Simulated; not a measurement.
# NaPb3, a composed functional: a self-consistent calculation at fixed positions

Program: an electronic-structure code (development build), plane waves with its own PAW datasets. The cell is a known structure type with other elements put in, at an estimated volume. It was generated, and needn't be a real material.

## Input

Lengths are in Å, energies in eV and positions fractional. Keys for the starting density, mixing and convergence are left out.

```yaml
crystal:
  lattice:
    - [4.665767, 0.0, 0.0]
    - [0.0, 4.665767, 0.0]
    - [0.0, 0.0, 4.665767]
  atoms:
    - { symbol: Na, position: [0.0, 0.0, 0.0] }
    - { symbol: Pb, position: [0.0, 0.5, 0.5] }
    - { symbol: Pb, position: [0.5, 0.0, 0.5] }
    - { symbol: Pb, position: [0.5, 0.5, 0.0] }
kpoints:
  mp_grid: { grid: [4, 4, 4], shift: [0.0, 0.0, 0.0] }
magnetization:
  spin_polarized: false
scf:
  occupations: { method: fermi_dirac }
  lower_state_search: "off"
hamiltonian:
  pseudopotentials: { kind: paw }
  xc: { exchange: { b88: 0.8, rpw86: 0.2 }, correlation: pbe }
basis:
  ecutwfc: 420
```

## Result

- Free energy: -37364.2889 eV per cell, -9341.0722 eV per atom (its zero depends on the PAW datasets)
- Energy extrapolated to zero smearing: -37364.2545 eV per cell
- Valence electrons: 51
- k-points at the start of the run: 10
- Spin: not polarised

Electrons near each atom are the smooth valence density's integral over a sphere (radii in Å: Na 1.40, Pb 1.40). The spheres may overlap, only waves up to 11 Å⁻¹ are summed, and the values aren't ionic charges.

| Atom | Electrons |
|---|---|
| Na 1 | 8.35 |
| Pb 2 | 12.08 |
| Pb 3 | 12.08 |
| Pb 4 | 12.08 |

Long-wave Fourier components of the smooth valence density, as its integral over the cell times exp(-iG·r), in electrons:

| h k l | d, Å | Re | Im |
|---|---|---|---|
| 0 0 1 | 4.666 | -2.86 | 0.00 |
| 0 1 0 | 4.666 | -2.86 | 0.00 |
| 1 0 0 | 4.666 | -2.86 | 0.00 |
| 0 1 1 | 3.299 | -1.33 | 0.00 |
| 0 1 -1 | 3.299 | -1.33 | 0.00 |
| 1 0 1 | 3.299 | -1.33 | 0.00 |
| 1 0 -1 | 3.299 | -1.33 | 0.00 |
| 1 1 0 | 3.299 | -1.33 | 0.00 |
| 1 -1 0 | 3.299 | -1.33 | 0.00 |
| 1 1 1 | 2.694 | 26.1 | 0.00 |
| 1 1 -1 | 2.694 | 26.1 | 0.00 |
| 1 -1 1 | 2.694 | 26.1 | 0.00 |
| 1 -1 -1 | 2.694 | 26.1 | 0.00 |
| 0 0 2 | 2.333 | 22.2 | 0.00 |

This state isn't known to be the ground state.
